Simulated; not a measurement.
# Bi2Cd4Br2Sr2, PBE0: a self-consistent calculation at fixed positions

Program: an electronic-structure code (development build), plane waves with its own PAW datasets. The cell is a known structure type with other elements put in, at an estimated volume. It was generated, and needn't be a real material.

## Input

Lengths are in Å, energies in eV and positions fractional. Keys for the starting density, mixing and convergence are left out.

```yaml
crystal:
  lattice:
    - [6.234469, 0.0, 0.0]
    - [3.117234, -6.931355, 0.0]
    - [0.0, 0.0, -6.103026]
  atoms:
    - { symbol: Bi, position: [0.0796, 0.8408, 0.75] }
    - { symbol: Bi, position: [0.9204, 0.1592, 0.25] }
    - { symbol: Cd, position: [0.247, 0.0, 0.0] }
    - { symbol: Cd, position: [0.753, 0.0, 0.5] }
    - { symbol: Cd, position: [0.753, 0.0, 0.0] }
    - { symbol: Cd, position: [0.247, 0.0, 0.5] }
    - { symbol: Br, position: [0.7456, 0.5088, 0.75] }
    - { symbol: Br, position: [0.2544, 0.4912, 0.25] }
    - { symbol: Sr, position: [0.3943, 0.2114, 0.75] }
    - { symbol: Sr, position: [0.6057, 0.7886, 0.25] }
kpoints:
  mp_grid: { grid: [2, 2, 2], shift: [0, 0, 0] }
magnetization:
  spin_polarized: false
scf:
  occupations: { method: fermi_dirac }
hamiltonian:
  pseudopotentials: { kind: paw }
  xc: pbe0
basis:
  ecutwfc: 420
```

## Result

The hybrid ran on the mesh above. Its free energy and density were then corrected to a 3×3×3 mesh, by adding the change that a PBE run showed between the two meshes.

- Free energy: -70475.9325 eV per cell, -7047.5933 eV per atom (its zero depends on the PAW datasets)
- Valence electrons: 144
- k-points at the start of the run: 6
- Spin: not polarised

Electrons near each atom are the smooth valence density's integral over a sphere (radii in Å: Bi 1.40, Cd 1.40, Br 1.40, Sr 1.40). The spheres may overlap, only waves up to 11 Å⁻¹ are summed, and the values aren't ionic charges.

| Atom | Electrons |
|---|---|
| Bi 1 | 13.51 |
| Bi 2 | 13.51 |
| Cd 3 | 19.40 |
| Cd 4 | 19.40 |
| Cd 5 | 19.40 |
| Cd 6 | 19.40 |
| Br 7 | 6.04 |
| Br 8 | 6.04 |
| Sr 9 | 8.30 |
| Sr 10 | 8.30 |

Long-wave Fourier components of the smooth valence density, as its integral over the cell times exp(-iG·r), in electrons:

| h k l | d, Å | Re | Im |
|---|---|---|---|
| 0 1 0 | 6.931 | 79.4 | 0.00 |
| 1 0 0 | 5.686 | 10.5 | 0.00 |
| 1 1 0 | 5.686 | 10.5 | 0.00 |
| 0 1 1 | 4.580 | -6.50 | 0.00 |
| 0 1 -1 | 4.580 | 6.50 | 0.00 |
| 1 0 1 | 4.160 | 8.65 | 0.00 |
| 1 0 -1 | 4.160 | -8.65 | 0.00 |
| 1 1 1 | 4.160 | -8.65 | 0.00 |
| 1 1 -1 | 4.160 | 8.65 | 0.00 |
| 1 2 0 | 3.712 | 7.40 | 0.00 |
| 1 -1 0 | 3.712 | 7.40 | 0.00 |
| 0 2 0 | 3.466 | 49.4 | 0.00 |
| 1 2 1 | 3.172 | -32.1 | 0.00 |
| 1 2 -1 | 3.172 | 32.1 | 0.00 |

This state isn't known to be the ground state.
